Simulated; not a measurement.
# S2FeH4Cl2, r2SCAN +U: a self-consistent calculation at fixed positions

Program: an electronic-structure code (development build), plane waves with its own PAW datasets. The cell is a known structure type with other elements put in, at an estimated volume. It was generated, and needn't be a real material.

## Input

Lengths are in Å, energies in eV and positions fractional. Keys for the starting density, mixing and convergence are left out.

```yaml
crystal:
  lattice:
    - [3.86209487, 4.47470394, 0.0]
    - [3.86209487, -4.47470394, 0.0]
    - [0.54704284, 0.0, -3.79624243]
  atoms:
    - { symbol: S, position: [0.2419, 0.7581, 0.0] }
    - { symbol: S, position: [0.7581, 0.2419, 0.0] }
    - { symbol: Fe, position: [0.0, 0.0, 0.0], spin: 4.0 }
    - { symbol: H, position: [0.3866, 0.7704, 0.8558] }
    - { symbol: H, position: [0.2296, 0.6134, 0.1442] }
    - { symbol: H, position: [0.6134, 0.2296, 0.1442] }
    - { symbol: H, position: [0.7704, 0.3866, 0.8558] }
    - { symbol: Cl, position: [0.2381, 0.2381, 0.4396] }
    - { symbol: Cl, position: [0.7619, 0.7619, 0.5604] }
kpoints:
  mp_grid: { grid: [3, 3, 5], shift: [0.0, 0.0, 0.0] }
magnetization:
  spin_polarized: true
scf:
  occupations: { method: fermi_dirac }
  lower_state_search: "off"
hamiltonian:
  pseudopotentials: { kind: paw }
  xc: r2scan
  hubbard:
    projectors: all-electron-ortho-atomic
    sites: [{ species: Fe, l: d, u_eff: 1.01 }]
basis:
  ecutwfc: 500
```

## Result

- Free energy: -8515.7058 eV per cell, -946.1895 eV per atom (its zero depends on the PAW datasets)
- Energy extrapolated to zero smearing: -8515.7058 eV per cell
- Valence electrons: 46
- k-points at the start of the run: 16
- Spin: collinear
- Total spin moment of the cell: about 4.0 μB

Electrons near each atom are the smooth valence density's integral over a sphere (radii in Å: S 1.32, Fe 1.40, H 0.66, Cl 1.28). The spheres may overlap, only waves up to 11 Å⁻¹ are summed, and the values aren't ionic charges. The spin moments are the program's own, from other spheres that don't overlap.

| Atom | Electrons | Spin moment, μB |
|---|---|---|
| S 1 | 6.55 | 0.00 |
| S 2 | 6.55 | 0.00 |
| Fe 3 | 15.38 | 3.38 |
| H 4 | 1.27 | 0.00 |
| H 5 | 1.27 | 0.00 |
| H 6 | 1.27 | 0.00 |
| H 7 | 1.27 | 0.00 |
| Cl 8 | 6.23 | 0.10 |
| Cl 9 | 6.23 | 0.10 |

Eigenvalues of the Hubbard occupation matrices (spin up; spin down):

- Fe 3 3d: 0.98 0.98 1.00 1.00 1.00; 0.03 0.10 0.13 0.20 0.94

Long-wave Fourier components of the smooth valence density, as its integral over the cell times exp(-iG·r), in electrons:

| h k l | d, Å | Re | Im |
|---|---|---|---|
| 0 1 0 | 5.813 | 14.6 | 0.00 |
| 1 0 0 | 5.813 | 14.6 | 0.00 |
| 1 -1 0 | 4.475 | 13.1 | 0.00 |
| 1 1 0 | 3.823 | 12.3 | 0.00 |
| 0 0 1 | 3.796 | 13.0 | 0.00 |
| 0 1 1 | 3.349 | 7.81 | 0.00 |
| 1 0 1 | 3.349 | 7.81 | 0.00 |
| 0 1 -1 | 3.031 | 13.7 | 0.00 |
| 1 0 -1 | 3.031 | 13.7 | 0.00 |
| 1 1 1 | 2.909 | 24.4 | 0.00 |
| 0 2 0 | 2.906 | -1.75 | 0.00 |
| 2 0 0 | 2.906 | -1.75 | 0.00 |
| 1 -1 1 | 2.895 | -1.40 | 0.00 |
| 1 -1 -1 | 2.895 | -1.40 | 0.00 |

This state isn't known to be the ground state.
